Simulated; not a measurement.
# PuO2, PBE +U with spin-orbit coupling: a self-consistent calculation at fixed positions

Program: an electronic-structure code (development build), plane waves with its own PAW datasets. The cell is a known structure type with other elements put in, at an estimated volume. It was generated, and needn't be a real material.

## Input

Lengths are in Å, energies in eV and positions fractional. Keys for the starting density, mixing and convergence are left out.

```yaml
crystal:
  lattice:
    - [0.0, 2.74625759, 2.74625759]
    - [2.74625759, 0.0, 2.74625759]
    - [2.74625759, 2.74625759, 0.0]
  atoms:
    - { symbol: Pu, position: [0.0, 0.0, 0.0] }
    - { symbol: O, position: [0.25, 0.25, 0.25] }
    - { symbol: O, position: [0.75, 0.75, 0.75] }
kpoints:
  mp_grid: { grid: [6, 6, 6], shift: [0.0, 0.0, 0.0] }
magnetization:
  noncollinear: true
  spin_orbit: true
scf:
  occupations: { method: fermi_dirac }
hamiltonian:
  pseudopotentials: { kind: paw_fr }
  xc: pbe
  hubbard:
    projectors: all-electron-ortho-atomic
    sites: [{ species: Pu, l: f, u: 6.49, j: 0.47 }]
basis:
  ecutwfc: 420
```

## Result

- Free energy: -16306.5538 eV per cell, -5435.5179 eV per atom (its zero depends on the PAW datasets)
- Energy extrapolated to zero smearing: -16306.5538 eV per cell
- Valence electrons: 28
- k-points at the start of the run: 16
- Spin: spinor wavefunctions, with every site's spin moment under 0.01 μB

Electrons near each atom are the smooth valence density's integral over a sphere (radii in Å: Pu 1.40, O 0.95). The spheres may overlap, only waves up to 11 Å⁻¹ are summed, and the values aren't ionic charges.

| Atom | Electrons |
|---|---|
| Pu 1 | 13.02 |
| O 2 | 5.72 |
| O 3 | 5.72 |

Eigenvalues of the Hubbard occupation matrices (spin and orbital together):

- Pu 1 5f: 0.03 0.03 0.03 0.03 0.03 0.03 0.03 0.03 0.17 0.17 1.00 1.00 1.00 1.00

Long-wave Fourier components of the smooth valence density, as the integral over the cell of the density times exp(-iG·r), in electrons:

| h k l | d, Å | Re | Im |
|---|---|---|---|
| 0 0 1 | 3.171 | 7.83 | 0.00 |
| 0 1 0 | 3.171 | 7.83 | 0.00 |
| 1 0 0 | 3.171 | 7.83 | 0.00 |
| 1 1 1 | 3.171 | 7.83 | 0.00 |
| 0 1 1 | 2.746 | -2.13 | 0.00 |
| 1 0 1 | 2.746 | -2.13 | 0.00 |
| 1 1 0 | 2.746 | -2.13 | 0.00 |
| 0 1 -1 | 1.942 | 8.98 | 0.00 |
| 1 0 -1 | 1.942 | 8.98 | 0.00 |
| 1 1 2 | 1.942 | 8.98 | 0.00 |
| 1 2 1 | 1.942 | 8.98 | 0.00 |
| 1 -1 0 | 1.942 | 8.98 | 0.00 |
| 2 1 1 | 1.942 | 8.98 | 0.00 |
| 0 1 2 | 1.656 | 1.82 | 0.00 |

This state isn't known to be the ground state. An open f shell has many self-consistent states, and a run often ends in a higher one.
